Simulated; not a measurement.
# Hf2, ωPBEh: a self-consistent calculation at fixed positions

Program: an electronic-structure code (development build), plane waves with its own PAW datasets. The cell is strained, with displaced atoms. It was generated, and needn't be a real material.

## Input

Lengths are in Å, energies in eV and positions fractional. Keys for the starting density, mixing and convergence are left out.

```yaml
crystal:
  lattice:
    - [-2.23706, 4.620674, 2.28886]
    - [2.239007, 0.031333, 2.228141]
    - [2.309076, 2.365713, -0.038737]
  atoms:
    - { symbol: Hf, position: [0.007005, 0.981223, 0.998042] }
    - { symbol: Hf, position: [0.497525, 0.499479, 0.008642] }
kpoints:
  mp_grid: { grid: [2, 4, 4], shift: [0, 0, 0] }
magnetization:
  spin_polarized: false
scf:
  occupations: { method: fermi_dirac, width: 0.0101 }
hamiltonian:
  pseudopotentials: { kind: paw }
  xc: wpbeh
basis:
  ecutwfc: 420
```

## Result

The hybrid ran on the mesh above. Its free energy and density were then corrected to a 4×7×7 mesh, by adding the change that a PBE run showed between the two meshes.

- Free energy: -31424.1726 eV per cell, -15712.0863 eV per atom (its zero depends on the PAW datasets)
- Valence electrons: 52
- k-points at the start of the run: 20
- Spin: not polarised

Electrons near each atom are the smooth valence density's integral over a sphere (radii in Å: Hf 1.40). The spheres may overlap, only waves up to 11 Å⁻¹ are summed, and the values aren't ionic charges.

| Atom | Electrons |
|---|---|
| Hf 1 | 23.83 |
| Hf 2 | 23.83 |

Long-wave Fourier components of the smooth valence density, as its integral over the cell times exp(-iG·r), in electrons:

| h k l | d, Å | Re | Im |
|---|---|---|---|
| 1 0 0 | 5.278 | -0.02 | -1.34 |
| 1 0 1 | 2.830 | 0.00 | 0.10 |
| 0 1 1 | 2.744 | -0.12 | 2.95 |
| 0 1 0 | 2.709 | -0.11 | 1.82 |
| 0 0 1 | 2.699 | 31.9 | -0.67 |
| 2 0 0 | 2.639 | 31.4 | -0.89 |
| 1 1 1 | 2.638 | 31.4 | 0.80 |
| 1 -1 0 | 2.591 | 30.9 | -2.31 |
| 2 0 1 | 2.329 | 28.3 | -1.40 |
| 1 -1 -1 | 2.272 | 27.5 | -1.48 |
| 1 1 0 | 2.262 | 27.6 | 1.28 |
| 1 0 -1 | 2.125 | 0.01 | -1.61 |
| 2 1 1 | 2.102 | -0.01 | 0.82 |
| 2 -1 0 | 2.070 | -0.26 | -2.91 |

This state isn't known to be the ground state.
